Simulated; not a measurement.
# ScCuGa3, ωPBEh: a self-consistent calculation at fixed positions

Program: an electronic-structure code (development build), plane waves with its own PAW datasets. The cell is a known structure type with other elements put in, at an estimated volume. It was generated, and needn't be a real material.

## Input

Lengths are in Å, energies in eV and positions fractional. Keys for the starting density, mixing and convergence are left out.

```yaml
crystal:
  lattice:
    - [0.0, 4.029436, 0.0]
    - [4.029436, 0.0, 0.0]
    - [2.014718, 2.014718, -5.02052]
  atoms:
    - { symbol: Sc, position: [0.1486, 0.1486, 0.7028] }
    - { symbol: Cu, position: [0.51808, 0.51808, 0.96384] }
    - { symbol: Ga, position: [0.89842, 0.39842, 0.20316] }
    - { symbol: Ga, position: [0.39842, 0.89842, 0.20316] }
    - { symbol: Ga, position: [0.7444, 0.7444, 0.5112] }
kpoints:
  mp_grid: { grid: [3, 3, 3], shift: [0, 0, 0] }
magnetization:
  spin_polarized: false
scf:
  occupations: { method: fermi_dirac, width: 0.0513 }
hamiltonian:
  pseudopotentials: { kind: paw }
  xc: wpbeh
basis:
  ecutwfc: 420
```

## Result

The hybrid ran on the mesh above. Its free energy and density were then corrected to a 5×5×4 mesh, by adding the change that a PBE run showed between the two meshes.

- Free energy: -20113.5166 eV per cell, -4022.7033 eV per atom (its zero depends on the PAW datasets)
- Valence electrons: 69
- k-points at the start of the run: 6
- Spin: not polarised

Electrons near each atom are the smooth valence density's integral over a sphere (radii in Å: Sc 1.40, Cu 1.40, Ga 1.40). The spheres may overlap, only waves up to 11 Å⁻¹ are summed, and the values aren't ionic charges.

| Atom | Electrons |
|---|---|
| Sc 1 | 9.31 |
| Cu 2 | 19.01 |
| Ga 3 | 12.21 |
| Ga 4 | 12.21 |
| Ga 5 | 12.30 |

Long-wave Fourier components of the smooth valence density, as its integral over the cell times exp(-iG·r), in electrons:

| h k l | d, Å | Re | Im |
|---|---|---|---|
| 0 0 1 | 5.021 | 9.51 | -8.45 |
| 0 1 0 | 3.740 | -11.8 | 6.04 |
| 0 1 1 | 3.740 | -11.8 | -6.04 |
| 1 0 0 | 3.740 | -11.8 | 6.04 |
| 1 0 1 | 3.740 | -11.8 | -6.04 |
| 1 1 1 | 2.849 | 11.3 | 0.00 |
| 1 -1 0 | 2.849 | 11.3 | 0.00 |
| 0 1 2 | 2.575 | -16.9 | 5.56 |
| 0 1 -1 | 2.575 | -16.9 | -5.56 |
| 1 0 2 | 2.575 | -16.9 | 5.56 |
| 1 0 -1 | 2.575 | -16.9 | -5.56 |
| 0 0 2 | 2.510 | 2.11 | -7.31 |
| 1 1 0 | 2.478 | -1.42 | -24.0 |
| 1 1 2 | 2.478 | -1.43 | 24.0 |

This state isn't known to be the ground state.
